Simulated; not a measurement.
# Zn4C4N8, r2SCAN: a self-consistent calculation at fixed positions

Program: an electronic-structure code (development build), plane waves with its own PAW datasets. The cell matches entry 2011885 of the Crystallography Open Database, at 0.976 times its volume per atom.

## Input

Lengths are in Å, energies in eV and positions fractional. Keys for the starting density, mixing and convergence are left out.

```yaml
crystal:
  lattice:
    - [0.0, 0.0, 5.388158]
    - [4.366095, -4.366095, 2.694079]
    - [4.366095, 4.366095, -2.694079]
  atoms:
    - { symbol: Zn, position: [0.375, 0.70308, 0.20308] }
    - { symbol: Zn, position: [0.92192, 0.20308, 0.29692] }
    - { symbol: Zn, position: [0.875, 0.29692, 0.79692] }
    - { symbol: Zn, position: [0.82808, 0.79692, 0.70308] }
    - { symbol: C, position: [0.4425, 0.6825, 0.8175] }
    - { symbol: C, position: [0.875, 0.8175, 0.3175] }
    - { symbol: C, position: [0.3075, 0.3175, 0.1825] }
    - { symbol: C, position: [0.375, 0.1825, 0.6825] }
    - { symbol: "N", position: [0.2425, 0.7364, 0.8804] }
    - { symbol: "N", position: [0.0211, 0.8804, 0.2636] }
    - { symbol: "N", position: [0.0985, 0.2636, 0.1196] }
    - { symbol: "N", position: [0.6379, 0.1196, 0.7364] }
    - { symbol: "N", position: [0.5075, 0.3804, 0.2364] }
    - { symbol: "N", position: [0.7289, 0.7636, 0.3804] }
    - { symbol: "N", position: [0.6515, 0.6196, 0.7636] }
    - { symbol: "N", position: [0.1121, 0.2364, 0.6196] }
kpoints:
  mp_grid: { grid: [4, 3, 3], shift: [0.0, 0.0, 0.0] }
magnetization:
  spin_polarized: false
scf:
  occupations: { method: fermi_dirac, width: 0.0329 }
  lower_state_search: "off"
hamiltonian:
  pseudopotentials: { kind: paw }
  xc: r2scan
basis:
  ecutwfc: 500
```

## Result

- Free energy: -17390.1991 eV per cell, -1086.8874 eV per atom (its zero depends on the PAW datasets)
- Energy extrapolated to zero smearing: -17390.1991 eV per cell
- Valence electrons: 104
- k-points at the start of the run: 14
- Spin: not polarised

Electrons near each atom are the smooth valence density's integral over a sphere (radii in Å: Zn 1.40, C 1.06, N 1.02). The spheres may overlap, only waves up to 11 Å⁻¹ are summed, and the values aren't ionic charges.

| Atom | Electrons |
|---|---|
| Zn 1 | 11.74 |
| Zn 2 | 11.74 |
| Zn 3 | 11.74 |
| Zn 4 | 11.74 |
| C 5 | 5.33 |
| C 6 | 5.33 |
| C 7 | 5.33 |
| C 8 | 5.33 |
| N 9 | 5.44 |
| N 10 | 5.44 |
| N 11 | 5.44 |
| N 12 | 5.44 |
| N 13 | 5.44 |
| N 14 | 5.44 |
| N 15 | 5.44 |
| N 16 | 5.44 |

Long-wave Fourier components of the smooth valence density, as its integral over the cell times exp(-iG·r), in electrons:

| h k l | d, Å | Re | Im |
|---|---|---|---|
| 1 0 0 | 4.585 | 10.8 | 10.8 |
| 1 0 -1 | 4.585 | 10.8 | -10.8 |
| 1 1 0 | 4.585 | 10.8 | -10.8 |
| 1 1 -1 | 4.585 | 10.8 | 10.8 |
| 0 1 1 | 4.366 | -7.33 | 0.00 |
| 0 1 -1 | 4.366 | -7.33 | 0.00 |
| 1 0 1 | 3.162 | -18.8 | -9.44 |
| 1 0 -2 | 3.162 | 9.44 | -18.8 |
| 1 1 1 | 3.162 | 9.44 | -18.8 |
| 1 1 -2 | 3.162 | -18.8 | -9.44 |
| 1 2 0 | 3.162 | -18.8 | 9.44 |
| 1 2 -1 | 3.162 | 9.44 | 18.8 |
| 1 -1 0 | 3.162 | 9.44 | 18.8 |
| 1 -1 -1 | 3.162 | -18.8 | 9.44 |

This state isn't known to be the ground state.
